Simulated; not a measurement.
# Mn6Ge6Zr, PBE: a self-consistent calculation at fixed positions

Program: an electronic-structure code (development build), plane waves with its own PAW datasets. The cell is disordered. It was generated, and needn't be a real material.

## Input

Lengths are in Å, energies in eV and positions fractional. Keys for the starting density, mixing and convergence are left out.

```yaml
crystal:
  lattice:
    - [5.190841, 0.48969, 0.084013]
    - [-0.301108, 6.185996, -0.197739]
    - [-1.225598, -0.570514, 5.914199]
  atoms:
    - { symbol: Mn, position: [0.593696, 0.827249, 0.492366] }
    - { symbol: Mn, position: [0.603025, 0.414878, 0.458825] }
    - { symbol: Mn, position: [0.46072, 0.705216, 0.832731] }
    - { symbol: Mn, position: [0.782725, 0.58128, 0.165999] }
    - { symbol: Mn, position: [0.92671, 0.588096, 0.793737] }
    - { symbol: Mn, position: [0.24648, 0.681436, 0.165133] }
    - { symbol: Ge, position: [0.034899, 0.877996, 0.448297] }
    - { symbol: Ge, position: [0.1582, 0.517642, 0.4854] }
    - { symbol: Zr, position: [0.64277, 0.060375, 0.145027] }
    - { symbol: Ge, position: [0.936959, 0.193123, 0.661378] }
    - { symbol: Ge, position: [0.039445, 0.960581, 0.936981] }
    - { symbol: Ge, position: [0.345294, 0.357308, 0.933573] }
    - { symbol: Ge, position: [0.355759, 0.155227, 0.591983] }
kpoints:
  mp_grid: { grid: [4, 3, 3], shift: [0.5, 0.5, 0.0] }
magnetization:
  spin_polarized: false
scf:
  occupations: { method: fermi_dirac }
  lower_state_search: "off"
hamiltonian:
  pseudopotentials: { kind: paw }
  xc: pbe
basis:
  ecutwfc: 420
```

## Result

- Free energy: -53340.0800 eV per cell, -4103.0831 eV per atom (its zero depends on the PAW datasets)
- Energy extrapolated to zero smearing: -53339.8175 eV per cell
- Valence electrons: 186
- k-points at the start of the run: 18
- Spin: not polarised

Electrons near each atom are the smooth valence density's integral over a sphere (radii in Å: Mn 1.40, Ge 1.40, Zr 1.40). The spheres may overlap, only waves up to 11 Å⁻¹ are summed, and the values aren't ionic charges.

| Atom | Electrons |
|---|---|
| Mn 1 | 14.80 |
| Mn 2 | 14.86 |
| Mn 3 | 14.72 |
| Mn 4 | 14.68 |
| Mn 5 | 14.88 |
| Mn 6 | 14.97 |
| Ge 7 | 13.56 |
| Ge 8 | 13.50 |
| Zr 9 | 10.15 |
| Ge 10 | 13.61 |
| Ge 11 | 13.28 |
| Ge 12 | 13.39 |
| Ge 13 | 13.55 |

Long-wave Fourier components of the smooth valence density, as the integral over the cell of the density times exp(-iG·r), in electrons:

| h k l | d, Å | Re | Im |
|---|---|---|---|
| 0 1 0 | 6.154 | -16.8 | 21.9 |
| 0 0 1 | 5.916 | -14.8 | 11.7 |
| 1 0 0 | 5.114 | 1.85 | -5.83 |
| 0 1 -1 | 4.517 | -18.1 | 5.45 |
| 1 0 -1 | 4.295 | -5.67 | -12.1 |
| 0 1 1 | 4.051 | 10.3 | 12.6 |
| 1 1 0 | 3.978 | 4.91 | 6.20 |
| 1 -1 0 | 3.889 | 8.54 | -4.78 |
| 1 1 -1 | 3.696 | -6.97 | 11.1 |
| 1 0 1 | 3.549 | 10.9 | 2.27 |
| 1 -1 -1 | 3.370 | 11.9 | -11.9 |
| 1 -1 1 | 3.142 | -6.10 | 11.3 |
| 0 2 0 | 3.077 | 3.25 | -12.0 |
| 1 1 1 | 3.011 | 18.9 | -5.77 |

This state isn't known to be the ground state. Spin polarisation was switched off, and a magnetic state may lie much lower.
